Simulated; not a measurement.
# BMo, PBE: a self-consistent calculation at fixed positions

Program: an electronic-structure code (development build), plane waves with its own PAW datasets. The cell is a crystal's, with a point defect. It was generated, and needn't be a real material.

## Input

Lengths are in Å, energies in eV and positions fractional. Keys for the starting density, mixing and convergence are left out.

```yaml
crystal:
  lattice:
    - [2.998957, 0.003127, -0.01538]
    - [-1.49677, 2.534967, -0.006317]
    - [-0.016239, -0.017077, 3.139388]
  atoms:
    - { symbol: B, position: [0.334716, 0.657707, 0.506381] }
    - { symbol: Mo, position: [0.00236, 0.99424, 0.003912] }
kpoints:
  mp_grid: { grid: [7, 7, 6], shift: [0.0, 0.0, 0.5] }
magnetization:
  spin_polarized: false
scf:
  occupations: { method: methfessel_paxton, width: 0.0388 }
  lower_state_search: "off"
hamiltonian:
  pseudopotentials: { kind: paw }
  xc: pbe
basis:
  ecutwfc: 420
```

## Result

- Free energy: -5111.7464 eV per cell, -2555.8732 eV per atom (its zero depends on the PAW datasets)
- Energy extrapolated to zero smearing: -5111.7465 eV per cell
- Valence electrons: 17
- k-points at the start of the run: 147
- Spin: not polarised

Electrons near each atom are the smooth valence density's integral over a sphere (radii in Å: B 1.15, Mo 1.40). The spheres may overlap, only waves up to 11 Å⁻¹ are summed, and the values aren't ionic charges.

| Atom | Electrons |
|---|---|
| B 1 | 2.92 |
| Mo 2 | 12.84 |

Long-wave Fourier components of the smooth valence density, as the integral over the cell of the density times exp(-iG·r), in electrons:

| h k l | d, Å | Re | Im |
|---|---|---|---|
| 0 0 1 | 3.139 | 6.53 | -0.14 |
| 1 0 0 | 2.584 | 5.93 | -0.99 |
| 1 -1 0 | 2.579 | 5.98 | 0.60 |
| 0 1 0 | 2.536 | 5.74 | 1.05 |
| 1 0 -1 | 2.009 | 4.57 | 0.45 |
| 1 -1 -1 | 1.996 | 4.51 | -0.50 |
| 1 -1 1 | 1.990 | 4.43 | -0.71 |
| 0 1 -1 | 1.984 | 4.49 | -0.09 |
| 1 0 1 | 1.981 | 4.46 | 0.18 |
| 0 1 1 | 1.962 | 4.36 | -0.28 |
| 0 0 2 | 1.570 | 2.58 | -0.13 |
| 2 -1 0 | 1.499 | 2.32 | -0.15 |
| 1 1 0 | 1.474 | 2.19 | 0.05 |
| 1 -2 0 | 1.472 | 2.17 | -0.20 |

This state isn't known to be the ground state.
